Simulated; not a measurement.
# LaB2Al2Ru2PbSc3, a composed functional: a self-consistent calculation at fixed positions

Program: an electronic-structure code (development build), plane waves with its own PAW datasets. The cell is a stack of two films. It was generated, and needn't be a real material.

## Input

Lengths are in Å, energies in eV and positions fractional. Keys for the starting density, mixing and convergence are left out.

```yaml
crystal:
  lattice:
    - [5.039489, 0.114325, 0.056077]
    - [-0.098196, -4.464378, 0.067549]
    - [0.100426, -0.140842, 9.03202]
  atoms:
    - { symbol: La, position: [0.055831, 0.344741, 0.35471] }
    - { symbol: B, position: [0.535211, 0.321265, 0.344695] }
    - { symbol: Al, position: [0.811943, 0.847333, 0.114503] }
    - { symbol: Al, position: [0.295633, 0.865437, 0.120601] }
    - { symbol: Ru, position: [0.57122, 0.870527, 0.374539] }
    - { symbol: Ru, position: [0.548788, 0.368651, 0.127956] }
    - { symbol: Pb, position: [0.270774, 0.077162, 0.637165] }
    - { symbol: B, position: [0.7545, 0.553508, 0.872967] }
    - { symbol: Sc, position: [0.735849, 0.094144, 0.877184] }
    - { symbol: Sc, position: [0.235271, 0.571066, 0.876069] }
    - { symbol: Sc, position: [0.764682, 0.596755, 0.656343] }
kpoints:
  mp_grid: { grid: [4, 4, 2], shift: [0.0, 0.0, 0.5] }
magnetization:
  spin_polarized: false
scf:
  occupations: { method: cold, width: 0.0883 }
  lower_state_search: "off"
hamiltonian:
  pseudopotentials: { kind: paw }
  xc: { exchange: { rpw86: 0.82, b88: 0.18 }, correlation: pbe }
basis:
  ecutwfc: 420
```

## Result

- Free energy: -37986.3334 eV per cell, -3453.3030 eV per atom (its zero depends on the PAW datasets)
- Energy extrapolated to zero smearing: -37986.3330 eV per cell
- Valence electrons: 102
- k-points at the start of the run: 16
- Spin: not polarised

Electrons near each atom are the smooth valence density's integral over a sphere (radii in Å: La 1.40, B 1.15, Al 1.40, Ru 1.40, Pb 1.40, Sc 1.40). The spheres may overlap, only waves up to 11 Å⁻¹ are summed, and the values aren't ionic charges.

| Atom | Electrons |
|---|---|
| La 1 | 8.37 |
| B 2 | 3.13 |
| Al 3 | 2.51 |
| Al 4 | 2.44 |
| Ru 5 | 15.18 |
| Ru 6 | 15.45 |
| Pb 7 | 12.20 |
| B 8 | 3.10 |
| Sc 9 | 9.99 |
| Sc 10 | 9.61 |
| Sc 11 | 9.83 |

Long-wave Fourier components of the smooth valence density, as its integral over the cell times exp(-iG·r), in electrons:

| h k l | d, Å | Re | Im |
|---|---|---|---|
| 0 0 1 | 9.027 | -1.39 | -0.36 |
| 1 0 0 | 5.035 | -20.3 | 7.91 |
| 0 0 2 | 4.513 | -7.33 | 6.61 |
| 0 1 0 | 4.459 | -3.12 | -5.63 |
| 1 0 1 | 4.441 | 2.04 | 16.7 |
| 1 0 -1 | 4.354 | -6.61 | -9.37 |
| 0 1 1 | 4.049 | -16.1 | -4.92 |
| 0 1 -1 | 3.949 | -7.03 | -8.19 |
| 1 -1 0 | 3.416 | -0.49 | -0.92 |
| 1 0 2 | 3.400 | -4.22 | 2.70 |
| 1 0 -2 | 3.322 | 3.77 | -5.05 |
| 1 1 0 | 3.266 | -7.48 | -1.07 |
| 0 1 2 | 3.223 | -6.43 | 6.87 |
| 1 -1 -1 | 3.204 | -9.64 | 0.05 |

This state isn't known to be the ground state.
